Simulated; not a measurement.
# Pb4Fe3O8Br, a composed functional: a self-consistent calculation at fixed positions

Program: an electronic-structure code (development build), plane waves with its own PAW datasets. The cell is a known structure type with other elements put in, then strained and with its atoms displaced. It was generated, and needn't be a real material.

## Input

Lengths are in Å, energies in eV and positions fractional. Keys for the starting density, mixing and convergence are left out.

```yaml
crystal:
  lattice:
    - [3.997779, 0.008236, -0.000321]
    - [0.008236, 3.973513, 0.007319]
    - [-0.001253, 0.028586, 15.536525]
  atoms:
    - { symbol: Pb, position: [0.989972, 0.032772, 0.992807] }
    - { symbol: Pb, position: [0.994648, 0.984945, 0.230284] }
    - { symbol: Pb, position: [0.018121, 0.995896, 0.499092] }
    - { symbol: Pb, position: [0.017642, 0.971557, 0.752736] }
    - { symbol: Fe, position: [0.510172, 0.497817, 0.365637] }
    - { symbol: Fe, position: [0.502538, 0.514361, 0.624563] }
    - { symbol: Fe, position: [0.494248, 0.52759, 0.877291] }
    - { symbol: O, position: [0.485622, 0.013354, 0.341772] }
    - { symbol: O, position: [0.952462, 0.514912, 0.33549] }
    - { symbol: O, position: [0.465025, 0.500861, 0.481765] }
    - { symbol: O, position: [0.482534, 0.015181, 0.605714] }
    - { symbol: O, position: [0.991626, 0.484253, 0.610368] }
    - { symbol: O, position: [0.515245, 0.516795, 0.748822] }
    - { symbol: O, position: [0.502084, 0.989931, 0.909954] }
    - { symbol: O, position: [0.00371, 0.473914, 0.909237] }
    - { symbol: Br, position: [0.523254, 0.484523, 0.12227] }
kpoints:
  mp_grid: { grid: [5, 5, 2], shift: [0.0, 0.0, 0.5] }
magnetization:
  spin_polarized: false
scf:
  occupations: { method: cold, width: 0.1262 }
  lower_state_search: "off"
hamiltonian:
  pseudopotentials: { kind: paw }
  xc: { exchange: r2scan, correlation: pbe }
basis:
  ecutwfc: 500
```

## Result

- Free energy: -68467.5295 eV per cell, -4279.2206 eV per atom (its zero depends on the PAW datasets)
- Energy extrapolated to zero smearing: -68467.5374 eV per cell
- Valence electrons: 159
- k-points at the start of the run: 25
- Spin: not polarised

Electrons near each atom are the smooth valence density's integral over a sphere (radii in Å: Pb 1.40, Fe 1.40, O 0.95, Br 1.40). The spheres may overlap, only waves up to 11 Å⁻¹ are summed, and the values aren't ionic charges.

| Atom | Electrons |
|---|---|
| Pb 1 | 11.96 |
| Pb 2 | 11.76 |
| Pb 3 | 11.70 |
| Pb 4 | 11.66 |
| Fe 5 | 16.24 |
| Fe 6 | 15.97 |
| Fe 7 | 15.80 |
| O 8 | 5.60 |
| O 9 | 5.64 |
| O 10 | 5.62 |
| O 11 | 5.63 |
| O 12 | 5.62 |
| O 13 | 5.64 |
| O 14 | 5.69 |
| O 15 | 5.68 |
| Br 16 | 6.13 |

Long-wave Fourier components of the smooth valence density, as its integral over the cell times exp(-iG·r), in electrons:

| h k l | d, Å | Re | Im |
|---|---|---|---|
| 0 0 1 | 15.536 | -15.1 | 15.3 |
| 0 0 2 | 7.768 | 1.46 | 18.2 |
| 0 0 3 | 5.179 | 13.0 | 21.1 |
| 1 0 0 | 3.998 | -15.5 | 0.11 |
| 0 1 0 | 3.974 | -15.4 | 2.76 |
| 0 0 4 | 3.884 | -19.0 | 0.83 |
| 1 0 -1 | 3.872 | 9.06 | 11.3 |
| 1 0 1 | 3.872 | 15.0 | -7.75 |
| 0 1 1 | 3.853 | 8.45 | -10.7 |
| 0 1 -1 | 3.846 | 14.5 | 8.58 |
| 1 0 -2 | 3.555 | 1.27 | 8.91 |
| 1 0 2 | 3.554 | 0.53 | -12.9 |
| 0 1 2 | 3.543 | 0.63 | -14.8 |
| 0 1 -2 | 3.532 | 3.49 | 5.43 |

This state isn't known to be the ground state.
